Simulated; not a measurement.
# Ni4Sb4Sn, a composed functional: a self-consistent calculation at fixed positions

Program: an electronic-structure code (development build), plane waves with its own PAW datasets. The cell is a crystal's, with a point defect. It was generated, and needn't be a real material.

## Input

Lengths are in Å, energies in eV and positions fractional. Keys for the starting density, mixing and convergence are left out.

```yaml
crystal:
  lattice:
    - [6.225034, 3.592359, -0.00042]
    - [-2.075412, 3.593053, 0.000361]
    - [-0.00051, 0.00025, 5.409208]
  atoms:
    - { symbol: Ni, position: [0.0005, 0.006238, 0.995245] }
    - { symbol: Ni, position: [0.498289, 0.493287, 0.006416] }
    - { symbol: Ni, position: [0.998218, 0.003235, 0.497332] }
    - { symbol: Ni, position: [0.499194, 0.498995, 0.498845] }
    - { symbol: Sb, position: [0.166736, 0.488763, 0.256909] }
    - { symbol: Sb, position: [0.675377, 0.996165, 0.250364] }
    - { symbol: Sb, position: [0.330091, 0.999658, 0.748807] }
    - { symbol: Sb, position: [0.831963, 0.492748, 0.752403] }
    - { symbol: Sn, position: [0.298643, 0.969499, 0.320632] }
kpoints:
  mp_grid: { grid: [2, 3, 2], shift: [0, 0, 0] }
magnetization:
  spin_polarized: false
scf:
  occupations: { method: cold, width: 0.0142 }
hamiltonian:
  pseudopotentials: { kind: paw }
  xc: { exchange: pbe, correlation: pbe, exx: { coeff: 0.129 } }
basis:
  ecutwfc: 420
```

## Result

The hybrid ran on the mesh above. Its free energy and density were then corrected to a 3×4×4 mesh, by adding the change that a PBE run showed between the two meshes.

- Free energy: -55318.4535 eV per cell, -6146.4948 eV per atom (its zero depends on the PAW datasets)
- Valence electrons: 146
- k-points at the start of the run: 8
- Spin: not polarised

Electrons near each atom are the smooth valence density's integral over a sphere (radii in Å: Ni 1.38, Sb 1.40, Sn 1.40). The spheres may overlap, only waves up to 11 Å⁻¹ are summed, and the values aren't ionic charges.

| Atom | Electrons |
|---|---|
| Ni 1 | 17.68 |
| Ni 2 | 17.63 |
| Ni 3 | 17.87 |
| Ni 4 | 17.77 |
| Sb 5 | 13.72 |
| Sb 6 | 13.13 |
| Sb 7 | 13.41 |
| Sb 8 | 13.02 |
| Sn 9 | 13.33 |

Long-wave Fourier components of the smooth valence density, as its integral over the cell times exp(-iG·r), in electrons:

| h k l | d, Å | Re | Im |
|---|---|---|---|
| 1 0 0 | 7.187 | -2.96 | -11.7 |
| 0 0 1 | 5.409 | -5.41 | -10.8 |
| 1 0 -1 | 4.322 | 9.80 | 1.25 |
| 1 0 1 | 4.322 | -7.32 | 7.92 |
| 0 1 0 | 4.149 | 10.0 | -0.72 |
| 1 -1 0 | 3.594 | 35.5 | -6.86 |
| 2 0 0 | 3.594 | 29.7 | 6.32 |
| 1 1 0 | 3.593 | 38.0 | -9.68 |
| 0 1 1 | 3.293 | -2.07 | -8.34 |
| 0 1 -1 | 3.292 | -5.01 | 5.36 |
| 1 -1 -1 | 2.994 | -22.9 | 0.61 |
| 2 0 -1 | 2.993 | 28.6 | -7.74 |
| 1 -1 1 | 2.993 | 26.4 | 4.03 |
| 2 0 1 | 2.993 | -22.5 | 4.08 |

This state isn't known to be the ground state.
